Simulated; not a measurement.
# PSrS4Zn, a composed functional: a self-consistent calculation at fixed positions

Program: an electronic-structure code (development build), plane waves with its own PAW datasets. The cell is a known structure type with other elements put in, at an estimated volume, with no exact symmetry. It was generated, and needn't be a real material.

## Input

Lengths are in Å, energies in eV and positions fractional. Keys for the starting density, mixing and convergence are left out.

```yaml
crystal:
  lattice:
    - [-0.00294263, 6.11987873, 0.00861805]
    - [6.12569904, -0.00294263, 0.00588825]
    - [3.0568039, 3.05177395, -4.74845914]
  atoms:
    - { symbol: P, position: [0.785644, 0.251209, 0.490682] }
    - { symbol: Sr, position: [0.523907, 0.476648, 0.999558] }
    - { symbol: S, position: [0.373323, 0.926699, 0.742207] }
    - { symbol: S, position: [0.085592, 0.202036, 0.211098] }
    - { symbol: S, position: [0.872605, 0.38789, 0.714201] }
    - { symbol: S, position: [0.658445, 0.606772, 0.267248] }
    - { symbol: Zn, position: [0.02409, 0.011959, 0.011439] }
kpoints:
  mp_grid: { grid: [4, 4, 4], shift: [0.5, 0.5, 0.0] }
magnetization:
  spin_polarized: false
scf:
  occupations: { method: fermi_dirac, width: 0.062 }
  lower_state_search: "off"
hamiltonian:
  pseudopotentials: { kind: paw }
  xc:
    exchange: { pbe: { weight: 1.0, kappa: 0.985, mu: 0.2792 } }
    correlation: pbe
basis:
  ecutwfc: 420
```

## Result

- Free energy: -11360.6083 eV per cell, -1622.9440 eV per atom (its zero depends on the PAW datasets)
- Energy extrapolated to zero smearing: -11360.5748 eV per cell
- Valence electrons: 51
- k-points at the start of the run: 32
- Spin: not polarised

Electrons near each atom are the smooth valence density's integral over a sphere (radii in Å: P 1.39, Sr 1.40, S 1.32, Zn 1.40). The spheres may overlap, only waves up to 11 Å⁻¹ are summed, and the values aren't ionic charges.

| Atom | Electrons |
|---|---|
| P 1 | 4.77 |
| Sr 2 | 8.40 |
| S 3 | 5.29 |
| S 4 | 5.67 |
| S 5 | 5.49 |
| S 6 | 5.32 |
| Zn 7 | 11.26 |

Long-wave Fourier components of the smooth valence density, as its integral over the cell times exp(-iG·r), in electrons:

| h k l | d, Å | Re | Im |
|---|---|---|---|
| 0 1 0 | 5.154 | 1.37 | -7.56 |
| 1 0 0 | 5.153 | 5.12 | 4.26 |
| 0 1 1 | 5.146 | 3.63 | 2.92 |
| 1 0 1 | 5.140 | 4.63 | -7.44 |
| 0 0 1 | 4.756 | 13.2 | -0.76 |
| 1 -1 0 | 4.332 | 12.1 | -2.40 |
| 1 1 1 | 4.327 | 13.0 | -2.00 |
| 1 1 0 | 3.206 | 13.3 | -14.0 |
| 1 -1 -1 | 3.203 | 14.0 | 9.33 |
| 1 -1 1 | 3.201 | 18.5 | -13.0 |
| 1 1 2 | 3.195 | 14.6 | 7.97 |
| 0 2 1 | 3.063 | 4.78 | 2.48 |
| 2 0 1 | 3.060 | 4.28 | -6.52 |
| 1 0 -1 | 2.818 | 2.98 | -1.22 |

This state isn't known to be the ground state.
